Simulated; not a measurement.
# La2O3, r2SCAN: a self-consistent calculation at fixed positions

Program: an electronic-structure code (development build), plane waves with its own PAW datasets. The cell matches entry 1010278 of the Crystallography Open Database, at 1.014 times its volume per atom.

## Input

Lengths are in Å, energies in eV and positions fractional. Keys for the starting density, mixing and convergence are left out.

```yaml
crystal:
  lattice:
    - [3.94800254, 0.0, 0.0]
    - [-1.97400127, 3.41907066, 0.0]
    - [0.0, 0.0, 6.14803449]
  atoms:
    - { symbol: La, position: [0.3333, 0.6667, 0.25] }
    - { symbol: La, position: [0.6667, 0.3333, 0.75] }
    - { symbol: O, position: [0.25, 0.25, 0.0] }
    - { symbol: O, position: [0.75, 0.0, 0.0] }
    - { symbol: O, position: [0.0, 0.75, 0.0] }
kpoints:
  mp_grid: { grid: [5, 5, 3], shift: [0.0, 0.0, 0.5] }
magnetization:
  spin_polarized: false
scf:
  occupations: { method: gaussian, width: 0.1887 }
  lower_state_search: "off"
hamiltonian:
  pseudopotentials: { kind: paw }
  xc: r2scan
basis:
  ecutwfc: 500
```

## Result

- Free energy: -14230.1229 eV per cell, -2846.0246 eV per atom (its zero depends on the PAW datasets)
- Energy extrapolated to zero smearing: -14230.0760 eV per cell
- Valence electrons: 40
- k-points at the start of the run: 24
- Spin: not polarised

Electrons near each atom are the smooth valence density's integral over a sphere (radii in Å: La 1.40, O 0.95). The spheres may overlap, only waves up to 11 Å⁻¹ are summed, and the values aren't ionic charges.

| Atom | Electrons |
|---|---|
| La 1 | 8.60 |
| La 2 | 8.60 |
| O 3 | 5.79 |
| O 4 | 5.79 |
| O 5 | 5.79 |

Long-wave Fourier components of the smooth valence density, as its integral over the cell times exp(-iG·r), in electrons:

| h k l | d, Å | Re | Im |
|---|---|---|---|
| 0 0 1 | 6.148 | 16.9 | 0.00 |
| 0 1 0 | 3.419 | -0.23 | 0.00 |
| 1 0 0 | 3.419 | -0.23 | 0.00 |
| 1 -1 0 | 3.419 | -0.23 | 0.00 |
| 0 0 2 | 3.074 | 5.34 | 0.00 |
| 0 1 1 | 2.988 | 11.2 | 0.00 |
| 0 1 -1 | 2.988 | -2.87 | 0.00 |
| 1 0 1 | 2.988 | -2.87 | 0.00 |
| 1 0 -1 | 2.988 | 11.2 | 0.00 |
| 1 -1 1 | 2.988 | 11.2 | 0.00 |
| 1 -1 -1 | 2.988 | -2.87 | 0.00 |
| 0 1 2 | 2.286 | 5.56 | 0.00 |
| 0 1 -2 | 2.286 | 5.78 | 0.00 |
| 1 0 2 | 2.286 | 5.78 | 0.00 |

This state isn't known to be the ground state.
